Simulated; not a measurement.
# Sb2Te2Cd2, PBE: a self-consistent calculation at fixed positions

Program: an electronic-structure code (development build), plane waves with its own PAW datasets. The cell is a known structure type with other elements put in, at an estimated volume. It was generated, and needn't be a real material.

## Input

Lengths are in Å, energies in eV and positions fractional. Keys for the starting density, mixing and convergence are left out.

```yaml
crystal:
  lattice:
    - [7.122266, 0.0, 0.0]
    - [0.384922, 5.612289, 3.698912]
    - [-1.108477, -0.955644, 3.698912]
  atoms:
    - { symbol: Sb, position: [0.75337, 0.51507, 0.61913] }
    - { symbol: Sb, position: [0.24663, 0.48493, 0.38087] }
    - { symbol: Te, position: [0.09445, 0.25352, 0.92048] }
    - { symbol: Te, position: [0.90555, 0.74648, 0.07952] }
    - { symbol: Cd, position: [0.63647, 0.20036, 0.21804] }
    - { symbol: Cd, position: [0.36353, 0.79964, 0.78196] }
kpoints:
  mp_grid: { grid: [3, 3, 5], shift: [0.5, 0.5, 0.5] }
magnetization:
  spin_polarized: false
scf:
  occupations: { method: cold, width: 0.0105 }
  lower_state_search: "off"
hamiltonian:
  pseudopotentials: { kind: paw }
  xc: pbe
basis:
  ecutwfc: 420
```

## Result

- Free energy: -43435.5266 eV per cell, -7239.2544 eV per atom (its zero depends on the PAW datasets)
- Energy extrapolated to zero smearing: -43435.5266 eV per cell
- Valence electrons: 102
- k-points at the start of the run: 23
- Spin: not polarised

Electrons near each atom are the smooth valence density's integral over a sphere (radii in Å: Sb 1.40, Te 1.40, Cd 1.40). The spheres may overlap, only waves up to 11 Å⁻¹ are summed, and the values aren't ionic charges.

| Atom | Electrons |
|---|---|
| Sb 1 | 13.19 |
| Sb 2 | 13.19 |
| Te 3 | 14.22 |
| Te 4 | 14.22 |
| Cd 5 | 18.62 |
| Cd 6 | 18.62 |

Long-wave Fourier components of the smooth valence density, as its integral over the cell times exp(-iG·r), in electrons:

| h k l | d, Å | Re | Im |
|---|---|---|---|
| 1 0 0 | 6.761 | 0.04 | 0.00 |
| 0 1 0 | 6.359 | -15.4 | 0.00 |
| 1 1 0 | 5.029 | 0.11 | 0.00 |
| 1 -1 0 | 4.317 | -15.2 | 0.00 |
| 1 0 -1 | 3.699 | -2.62 | 0.00 |
| 0 1 1 | 3.699 | -2.62 | 0.00 |
| 0 0 1 | 3.614 | 10.1 | 0.00 |
| 1 -1 -1 | 3.611 | 10.1 | 0.00 |
| 2 0 0 | 3.381 | -15.7 | 0.00 |
| 2 1 0 | 3.192 | -27.6 | 0.00 |
| 0 2 0 | 3.180 | -24.1 | 0.00 |
| 1 2 0 | 3.062 | 14.9 | 0.00 |
| 1 1 1 | 2.971 | 36.3 | 0.00 |
| 2 0 -1 | 2.970 | 36.3 | 0.00 |

This state isn't known to be the ground state.
